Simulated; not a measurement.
# Pb2Cs2I4Br2, r2SCAN: a self-consistent calculation at fixed positions

Program: an electronic-structure code (development build), plane waves with its own PAW datasets. The cell is a slab in vacuum. It was generated, and needn't be a real material.

## Input

Lengths are in Å, energies in eV and positions fractional. Keys for the starting density, mixing and convergence are left out.

```yaml
crystal:
  lattice:
    - [15.839276, 0.0, 0.0]
    - [0.135825, -5.936237, 0.0]
    - [0.0, 0.0, 18.193433]
  atoms:
    - { symbol: Pb, position: [0.008532, 0.965554, 0.21098] }
    - { symbol: Pb, position: [0.504264, 0.940139, 0.21121] }
    - { symbol: Cs, position: [0.234298, 0.282708, 0.205602] }
    - { symbol: Cs, position: [0.773084, 0.602498, 0.219782] }
    - { symbol: I, position: [0.147942, 0.044426, 0.069568] }
    - { symbol: I, position: [0.652831, 0.978698, 0.088896] }
    - { symbol: I, position: [0.833817, 0.003135, 0.059107] }
    - { symbol: I, position: [0.379066, 0.990639, 0.063898] }
    - { symbol: Br, position: [0.003024, 0.457227, 0.230498] }
    - { symbol: Br, position: [0.503138, 0.541459, 0.195533] }
kpoints:
  mp_grid: { grid: [2, 3, 1], shift: [0.5, 0.0, 0.0] }
magnetization:
  spin_polarized: false
scf:
  occupations: { method: fermi_dirac }
  lower_state_search: "off"
hamiltonian:
  pseudopotentials: { kind: paw }
  xc: r2scan
basis:
  ecutwfc: 500
```

## Result

- Free energy: -70917.3563 eV per cell, -7091.7356 eV per atom (its zero depends on the PAW datasets)
- Energy extrapolated to zero smearing: -70917.2777 eV per cell
- Valence electrons: 128
- k-points at the start of the run: 3
- Spin: not polarised

Electrons near each atom are the smooth valence density's integral over a sphere (radii in Å: Pb 1.40, Cs 1.40, I 1.40, Br 1.40). The spheres may overlap, only waves up to 11 Å⁻¹ are summed, and the values aren't ionic charges.

| Atom | Electrons |
|---|---|
| Pb 1 | 11.80 |
| Pb 2 | 11.99 |
| Cs 3 | 6.70 |
| Cs 4 | 6.67 |
| I 5 | 15.06 |
| I 6 | 15.06 |
| I 7 | 15.05 |
| I 8 | 15.04 |
| Br 9 | 6.08 |
| Br 10 | 6.22 |

Long-wave Fourier components of the smooth valence density, as its integral over the cell times exp(-iG·r), in electrons:

| h k l | d, Å | Re | Im |
|---|---|---|---|
| 0 0 1 | 18.193 | 74.6 | -84.9 |
| 1 0 0 | 15.835 | -1.25 | 2.71 |
| 1 0 1 | 11.944 | -1.34 | 1.76 |
| 1 0 -1 | 11.944 | -5.32 | 1.27 |
| 0 0 2 | 9.097 | -6.97 | -73.8 |
| 2 0 0 | 7.918 | 6.64 | -2.25 |
| 1 0 2 | 7.888 | -0.79 | 5.17 |
| 1 0 -2 | 7.888 | -4.80 | -5.59 |
| 2 0 1 | 7.260 | -14.1 | -14.6 |
| 2 0 -1 | 7.260 | -4.59 | 15.6 |
| 0 0 3 | 6.064 | -16.9 | -20.8 |
| 2 0 2 | 5.972 | -33.8 | 8.23 |
| 2 0 -2 | 5.972 | -23.7 | 3.73 |
| 0 1 0 | 5.936 | 62.4 | 2.56 |

This state isn't known to be the ground state.
